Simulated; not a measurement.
# Tl3Tb, PBE: a self-consistent calculation at fixed positions

Program: an electronic-structure code (development build), plane waves with its own PAW datasets. The cell is strained, with displaced atoms. It was generated, and needn't be a real material.

## Input

Lengths are in Å, energies in eV and positions fractional. Keys for the starting density, mixing and convergence are left out.

```yaml
crystal:
  lattice:
    - [4.766129, 0.064775, 0.136129]
    - [0.064775, 4.815564, 0.099084]
    - [0.136129, 0.099084, 4.500415]
  atoms:
    - { symbol: Tl, position: [0.976251, 0.549784, 0.485018] }
    - { symbol: Tl, position: [0.464776, 0.985106, 0.434812] }
    - { symbol: Tl, position: [0.519499, 0.510095, 0.056253] }
    - { symbol: Tb, position: [0.007579, 0.987421, 0.891663] }
kpoints:
  mp_grid: { grid: [4, 4, 4], shift: [0.5, 0.0, 0.0] }
magnetization:
  spin_polarized: true
scf:
  occupations: { method: fermi_dirac, width: 0.0105 }
hamiltonian:
  pseudopotentials: { kind: paw }
  xc: pbe
basis:
  ecutwfc: 420
```

## Result

- Free energy: -44276.1220 eV per cell, -11069.0305 eV per atom (its zero depends on the PAW datasets)
- Energy extrapolated to zero smearing: -44276.1212 eV per cell
- Valence electrons: 58
- k-points at the start of the run: 32
- Spin: collinear
- Total spin moment of the cell: about 5.7 μB

Electrons near each atom are the smooth valence density's integral over a sphere (radii in Å: Tl 1.40, Tb 1.40). The spheres may overlap, only waves up to 11 Å⁻¹ are summed, and the values aren't ionic charges. The spin moments are the program's own, from other spheres that don't overlap.

| Atom | Electrons | Spin moment, μB |
|---|---|---|
| Tl 1 | 11.43 | -0.01 |
| Tl 2 | 11.43 | -0.01 |
| Tl 3 | 11.38 | -0.01 |
| Tb 4 | 16.80 | 5.72 |

Long-wave Fourier components of the smooth valence density, as the integral over the cell of the density times exp(-iG·r), in electrons:

| h k l | d, Å | Re | Im |
|---|---|---|---|
| 0 1 0 | 4.811 | 5.62 | 5.80 |
| 1 0 0 | 4.759 | 5.38 | -0.23 |
| 0 0 1 | 4.492 | 2.06 | 1.27 |
| 1 1 0 | 3.427 | 5.09 | -2.19 |
| 1 0 1 | 3.365 | 1.92 | 13.6 |
| 0 1 1 | 3.353 | 2.67 | 6.33 |
| 1 -1 0 | 3.341 | 5.45 | -6.48 |
| 0 1 -1 | 3.217 | 2.59 | -9.58 |
| 1 0 -1 | 3.176 | 1.62 | -11.4 |
| 1 1 1 | 2.823 | 25.0 | 7.68 |
| 1 -1 1 | 2.696 | 24.9 | 9.42 |
| 1 -1 -1 | 2.666 | 24.2 | -5.27 |
| 1 1 -1 | 2.635 | 25.6 | -7.28 |
| 0 2 0 | 2.405 | 23.8 | -1.19 |

This state isn't known to be the ground state. An open f shell has many self-consistent states, and a run often ends in a higher one.
